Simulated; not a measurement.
# Ca2Ni2Al2H2, PBE: a self-consistent calculation at fixed positions

Program: an electronic-structure code (development build), plane waves with its own PAW datasets. The cell is a known structure type with other elements put in, at an estimated volume. It was generated, and needn't be a real material.

## Input

Lengths are in Å, energies in eV and positions fractional. Keys for the starting density, mixing and convergence are left out.

```yaml
crystal:
  lattice:
    - [3.894714, 0.0, 0.0]
    - [0.0, 3.894714, 0.0]
    - [0.0, 0.0, 7.556358]
  atoms:
    - { symbol: Ca, position: [0.25, 0.25, 0.15473] }
    - { symbol: Ca, position: [0.75, 0.75, 0.84527] }
    - { symbol: Ni, position: [0.75, 0.25, 0.5] }
    - { symbol: Ni, position: [0.25, 0.75, 0.5] }
    - { symbol: Al, position: [0.25, 0.25, 0.65441] }
    - { symbol: Al, position: [0.75, 0.75, 0.34559] }
    - { symbol: H, position: [0.75, 0.25, 0.0] }
    - { symbol: H, position: [0.25, 0.75, 0.0] }
kpoints:
  mp_grid: { grid: [5, 5, 3], shift: [0.0, 0.0, 0.5] }
magnetization:
  spin_polarized: false
scf:
  occupations: { method: methfessel_paxton, width: 0.0712 }
  lower_state_search: "off"
hamiltonian:
  pseudopotentials: { kind: paw }
  xc: pbe
basis:
  ecutwfc: 420
```

## Result

- Free energy: -16422.4966 eV per cell, -2052.8121 eV per atom (its zero depends on the PAW datasets)
- Energy extrapolated to zero smearing: -16422.4960 eV per cell
- Valence electrons: 64
- k-points at the start of the run: 12
- Spin: not polarised

Electrons near each atom are the smooth valence density's integral over a sphere (radii in Å: Ca 1.40, Ni 1.38, Al 1.40, H 0.66). The spheres may overlap, only waves up to 11 Å⁻¹ are summed, and the values aren't ionic charges.

| Atom | Electrons |
|---|---|
| Ca 1 | 8.55 |
| Ca 2 | 8.55 |
| Ni 3 | 17.94 |
| Ni 4 | 17.94 |
| Al 5 | 2.58 |
| Al 6 | 2.58 |
| H 7 | 0.66 |
| H 8 | 0.66 |

Long-wave Fourier components of the smooth valence density, as its integral over the cell times exp(-iG·r), in electrons:

| h k l | d, Å | Re | Im |
|---|---|---|---|
| 0 0 1 | 7.556 | -25.0 | 0.00 |
| 0 0 2 | 3.778 | 26.1 | 0.00 |
| 0 1 1 | 3.462 | -9.02 | 0.00 |
| 0 1 -1 | 3.462 | 9.02 | 0.00 |
| 1 0 1 | 3.462 | -9.02 | 0.00 |
| 1 0 -1 | 3.462 | 9.02 | 0.00 |
| 1 1 0 | 2.754 | 16.5 | 0.00 |
| 1 -1 0 | 2.754 | -16.5 | 0.00 |
| 0 1 2 | 2.712 | -10.2 | 0.00 |
| 0 1 -2 | 2.712 | 10.2 | 0.00 |
| 1 0 2 | 2.712 | -10.2 | 0.00 |
| 1 0 -2 | 2.712 | 10.2 | 0.00 |
| 1 1 1 | 2.587 | -29.0 | 0.00 |
| 1 1 -1 | 2.587 | -29.0 | 0.00 |

This state isn't known to be the ground state.
